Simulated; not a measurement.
# RuFO, a composed functional: a self-consistent calculation at fixed positions

Program: an electronic-structure code (development build), plane waves with its own PAW datasets. The system is an isolated atom, molecule or cluster in a periodic box.

## Input

Lengths are in Å, energies in eV and positions fractional. Keys for the starting density, mixing and convergence are left out.

```yaml
crystal:
  lattice:
    - [10.116847, 0.0, 0.0]
    - [0.0, 12.094134, 0.0]
    - [0.0, 0.0, 9.955144]
  atoms:
    - { symbol: Ru, position: [0.557417412, 0.493595298, 0.550228478], spin: 2 }
    - { symbol: F, position: [0.507226054, 0.629775877, 0.449771522] }
    - { symbol: O, position: [0.442582588, 0.370224123, 0.498953195] }
kpoints:
  mp_grid: { grid: [1, 1, 1], shift: [0.0, 0.0, 0.0] }
magnetization:
  spin_polarized: true
scf:
  occupations: { method: gaussian, width: 0.0134 }
hamiltonian:
  pseudopotentials: { kind: paw }
  xc:
    exchange: { pbe: { weight: 1.0, kappa: 0.592, mu: 0.2688 } }
    correlation: lda
basis:
  ecutwfc: 420
```

## Result

- Free energy: -7346.9549 eV per cell, -2448.9850 eV per atom (its zero depends on the PAW datasets)
- Energy extrapolated to zero smearing: -7346.9549 eV per cell
- Valence electrons: 29
- k-points at the start of the run: 1
- Spin: collinear
- Total spin moment of the cell: about 3.0 μB

Electrons near each atom are the smooth valence density's integral over a sphere (radii in Å: Ru 1.40, F 0.96, O 0.95). The spheres may overlap, only waves up to 11 Å⁻¹ are summed, and the values aren't ionic charges. The spin moments are the program's own, from other spheres that don't overlap.

| Atom | Electrons | Spin moment, μB |
|---|---|---|
| Ru 1 | 14.68 | 1.39 |
| F 2 | 6.61 | 0.06 |
| O 3 | 5.35 | 0.53 |

Long-wave Fourier components of the smooth valence density, as its integral over the cell times exp(-iG·r), in electrons:

| h k l | d, Å | Re | Im |
|---|---|---|---|
| 0 1 0 | 12.094 | -24.0 | 0.11 |
| 1 0 0 | 10.117 | -26.5 | 3.29 |
| 0 0 1 | 9.955 | -26.8 | 2.25 |
| 1 1 0 | 7.760 | 20.3 | -4.20 |
| 1 -1 0 | 7.760 | 23.4 | -3.26 |
| 0 1 1 | 7.686 | 23.8 | -2.78 |
| 0 1 -1 | 7.686 | 20.3 | 2.91 |
| 1 0 1 | 7.096 | 23.1 | -4.72 |
| 1 0 -1 | 7.096 | 25.9 | -1.02 |
| 1 1 1 | 6.120 | -18.9 | 6.17 |
| 1 1 -1 | 6.120 | -18.4 | 1.01 |
| 1 -1 1 | 6.120 | -18.5 | 5.32 |
| 1 -1 -1 | 6.120 | -24.7 | 0.73 |
| 0 2 0 | 6.047 | 12.7 | 0.10 |

This state isn't known to be the ground state.
